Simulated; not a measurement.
# Sb2Na2Ti2O, PBE +U: a self-consistent calculation at fixed positions

Program: an electronic-structure code (development build), plane waves with its own PAW datasets. The cell is strained, with displaced atoms. It was generated, and needn't be a real material.

## Input

Lengths are in Å, energies in eV and positions fractional. Keys for the starting density, mixing and convergence are left out.

```yaml
crystal:
  lattice:
    - [-0.016558, 4.100681, -0.018377]
    - [4.102871, -0.016558, 0.035818]
    - [1.971748, 2.078699, -8.454026]
  atoms:
    - { symbol: Sb, position: [0.11887, 0.159095, 0.758558] }
    - { symbol: Sb, position: [0.850804, 0.935306, 0.224201] }
    - { symbol: Na, position: [0.380648, 0.266896, 0.386704] }
    - { symbol: Na, position: [0.6853, 0.710524, 0.626251] }
    - { symbol: Ti, position: [0.540896, 0.046442, 0.997932], spin: 1.0 }
    - { symbol: Ti, position: [0.037614, 0.462395, 0.001389], spin: 1.0 }
    - { symbol: O, position: [0.460071, 0.521693, 0.016484] }
kpoints:
  mp_grid: { grid: [5, 5, 2], shift: [0.5, 0.5, 0.5] }
magnetization:
  spin_polarized: true
scf:
  occupations: { method: fermi_dirac }
hamiltonian:
  pseudopotentials: { kind: paw }
  xc: pbe
  hubbard:
    projectors: all-electron-ortho-atomic
    sites:
      - { species: Ti, l: d, u_eff: 1.84 }
      - { species: O, l: p, u_eff: 0.0 }
    v: [{ species: [Ti, O], l: [d, p], v: 0.21, r_cut: 2.145 }]
basis:
  ecutwfc: 420
```

## Result

- Free energy: -21508.9732 eV per cell, -3072.7105 eV per atom (its zero depends on the PAW datasets)
- Energy extrapolated to zero smearing: -21508.9563 eV per cell
- Valence electrons: 78
- k-points at the start of the run: 25
- Spin: collinear
- Total spin moment of the cell: about 1.9 μB

Electrons near each atom are the smooth valence density's integral over a sphere (radii in Å: Sb 1.40, Na 1.40, Ti 1.40, O 0.95). The spheres may overlap, only waves up to 11 Å⁻¹ are summed, and the values aren't ionic charges. The spin moments are the program's own, from other spheres that don't overlap.

| Atom | Electrons | Spin moment, μB |
|---|---|---|
| Sb 1 | 13.33 | -0.04 |
| Sb 2 | 13.41 | -0.03 |
| Na 3 | 8.34 | 0.00 |
| Na 4 | 8.30 | 0.00 |
| Ti 5 | 11.20 | 0.72 |
| Ti 6 | 11.54 | 0.46 |
| O 7 | 5.79 | -0.02 |

Long-wave Fourier components of the smooth valence density, as its integral over the cell times exp(-iG·r), in electrons:

| h k l | d, Å | Re | Im |
|---|---|---|---|
| 0 0 1 | 8.462 | 18.6 | 0.11 |
| 0 0 2 | 4.231 | 2.07 | -3.48 |
| 0 1 0 | 4.003 | 8.33 | -9.08 |
| 1 0 1 | 3.993 | 10.7 | 2.39 |
| 1 0 0 | 3.977 | 1.38 | 2.04 |
| 0 1 1 | 3.971 | 2.40 | -7.34 |
| 0 1 -1 | 3.345 | -4.02 | 0.78 |
| 1 0 2 | 3.331 | -3.71 | -5.39 |
| 1 0 -1 | 3.303 | -3.90 | -4.10 |
| 0 1 2 | 3.291 | -2.56 | -0.20 |
| 1 -1 0 | 2.912 | 18.0 | 8.07 |
| 1 1 1 | 2.889 | 21.1 | -1.08 |
| 0 0 3 | 2.821 | 20.8 | -3.12 |
| 1 -1 1 | 2.769 | -16.7 | 9.69 |

This state isn't known to be the ground state.
